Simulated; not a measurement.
# Al4Eu2, PBE: a self-consistent calculation at fixed positions

Program: an electronic-structure code (development build), plane waves with its own PAW datasets. The cell matches entry 1539593 of the Crystallography Open Database, at 1.049 times its volume per atom.

## Input

Lengths are in Å, energies in eV and positions fractional. Keys for the starting density, mixing and convergence are left out.

```yaml
crystal:
  lattice:
    - [0.0, 4.130093, 4.130093]
    - [4.130093, 0.0, 4.130093]
    - [4.130093, 4.130093, 0.0]
  atoms:
    - { symbol: Al, position: [0.625, 0.625, 0.625] }
    - { symbol: Al, position: [0.125, 0.625, 0.625] }
    - { symbol: Al, position: [0.625, 0.625, 0.125] }
    - { symbol: Al, position: [0.625, 0.125, 0.625] }
    - { symbol: Eu, position: [0.0, 0.0, 0.0] }
    - { symbol: Eu, position: [0.25, 0.25, 0.25] }
kpoints:
  mp_grid: { grid: [4, 4, 4], shift: [0.0, 0.0, 0.0] }
magnetization:
  spin_polarized: false
scf:
  occupations: { method: fermi_dirac }
  lower_state_search: "off"
hamiltonian:
  pseudopotentials: { kind: paw }
  xc: pbe
basis:
  ecutwfc: 420
```

## Result

- Free energy: -19672.5252 eV per cell, -3278.7542 eV per atom (its zero depends on the PAW datasets)
- Energy extrapolated to zero smearing: -19671.6885 eV per cell
- Valence electrons: 46
- k-points at the start of the run: 8
- Spin: not polarised

Electrons near each atom are the smooth valence density's integral over a sphere (radii in Å: Al 1.40, Eu 1.40). The spheres may overlap, only waves up to 11 Å⁻¹ are summed, and the values aren't ionic charges.

| Atom | Electrons |
|---|---|
| Al 1 | 1.95 |
| Al 2 | 1.95 |
| Al 3 | 1.95 |
| Al 4 | 1.95 |
| Eu 5 | 14.74 |
| Eu 6 | 14.74 |

Long-wave Fourier components of the smooth valence density, as its integral over the cell times exp(-iG·r), in electrons:

| h k l | d, Å | Re | Im |
|---|---|---|---|
| 0 0 1 | 4.769 | 10.8 | -10.8 |
| 0 1 0 | 4.769 | 10.8 | -10.8 |
| 1 0 0 | 4.769 | 10.8 | -10.8 |
| 1 1 1 | 4.769 | 10.8 | 10.8 |
| 0 1 -1 | 2.920 | 18.7 | 0.00 |
| 1 0 -1 | 2.920 | 18.7 | 0.00 |
| 1 1 2 | 2.920 | 18.7 | 0.00 |
| 1 2 1 | 2.920 | 18.7 | 0.00 |
| 1 -1 0 | 2.920 | 18.7 | 0.00 |
| 2 1 1 | 2.920 | 18.7 | 0.00 |
| 0 1 2 | 2.490 | 8.15 | 8.15 |
| 0 2 1 | 2.490 | 8.15 | 8.15 |
| 1 0 2 | 2.490 | 8.15 | 8.15 |
| 1 1 -1 | 2.490 | 8.15 | -8.15 |

This state isn't known to be the ground state.
